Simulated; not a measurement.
# Se2Ni2, PBEsol: a self-consistent calculation at fixed positions

Program: an electronic-structure code (development build), plane waves with its own PAW datasets. The cell is a known structure type with other elements put in, at an estimated volume. It was generated, and needn't be a real material.

## Input

Lengths are in Å, energies in eV and positions fractional. Keys for the starting density, mixing and convergence are left out.

```yaml
crystal:
  lattice:
    - [0.0, 3.354655, 3.354655]
    - [3.354655, 0.0, 3.354655]
    - [3.354655, 3.354655, 0.0]
  atoms:
    - { symbol: Se, position: [0.5, 0.5, 0.5] }
    - { symbol: Se, position: [0.75, 0.75, 0.75] }
    - { symbol: Ni, position: [0.0, 0.0, 0.0], spin: 1.16, spin_axis: [0.0, 0.0, 1.0] }
    - { symbol: Ni, position: [0.25, 0.25, 0.25], spin: 1.16, spin_axis: [0.86603, 0.0, -0.5] }
kpoints:
  mp_grid: { grid: [5, 5, 5], shift: [0.0, 0.0, 0.0] }
magnetization:
  noncollinear: true
  spin_orbit: false
scf:
  occupations: { method: fermi_dirac }
hamiltonian:
  pseudopotentials: { kind: paw }
  xc: pbesol
basis:
  ecutwfc: 420
```

## Result

The moments were held by a constraint that the input above leaves out: spin_locking {"lock_directions": true}.

- Free energy: -22455.0767 eV per cell, -5613.7692 eV per atom (its zero depends on the PAW datasets)
- Energy extrapolated to zero smearing: -22454.9856 eV per cell
- Valence electrons: 68
- k-points at the start of the run: 10
- Spin: spinor wavefunctions, with every site's spin moment under 0.01 μB

Electrons near each atom are the smooth valence density's integral over a sphere (radii in Å: Se 1.40, Ni 1.38). The spheres may overlap, only waves up to 11 Å⁻¹ are summed, and the values aren't ionic charges.

| Atom | Electrons |
|---|---|
| Se 1 | 14.70 |
| Se 2 | 14.70 |
| Ni 3 | 17.05 |
| Ni 4 | 17.05 |

Long-wave Fourier components of the smooth valence density, as its integral over the cell times exp(-iG·r), in electrons:

| h k l | d, Å | Re | Im |
|---|---|---|---|
| 0 0 1 | 3.874 | 2.63 | -2.63 |
| 0 1 0 | 3.874 | 2.63 | -2.63 |
| 1 0 0 | 3.874 | 2.63 | -2.63 |
| 1 1 1 | 3.874 | 2.63 | 2.63 |
| 0 1 -1 | 2.372 | 41.9 | 0.00 |
| 1 0 -1 | 2.372 | 41.9 | 0.00 |
| 1 1 2 | 2.372 | 41.9 | 0.00 |
| 1 2 1 | 2.372 | 41.9 | 0.00 |
| 1 -1 0 | 2.372 | 41.9 | 0.00 |
| 2 1 1 | 2.372 | 41.9 | 0.00 |
| 1 1 -1 | 2.023 | 2.76 | -2.76 |
| 1 2 0 | 2.023 | 2.76 | 2.76 |
| 2 1 0 | 2.023 | 2.76 | 2.76 |
| 2 2 1 | 2.023 | 2.76 | -2.76 |
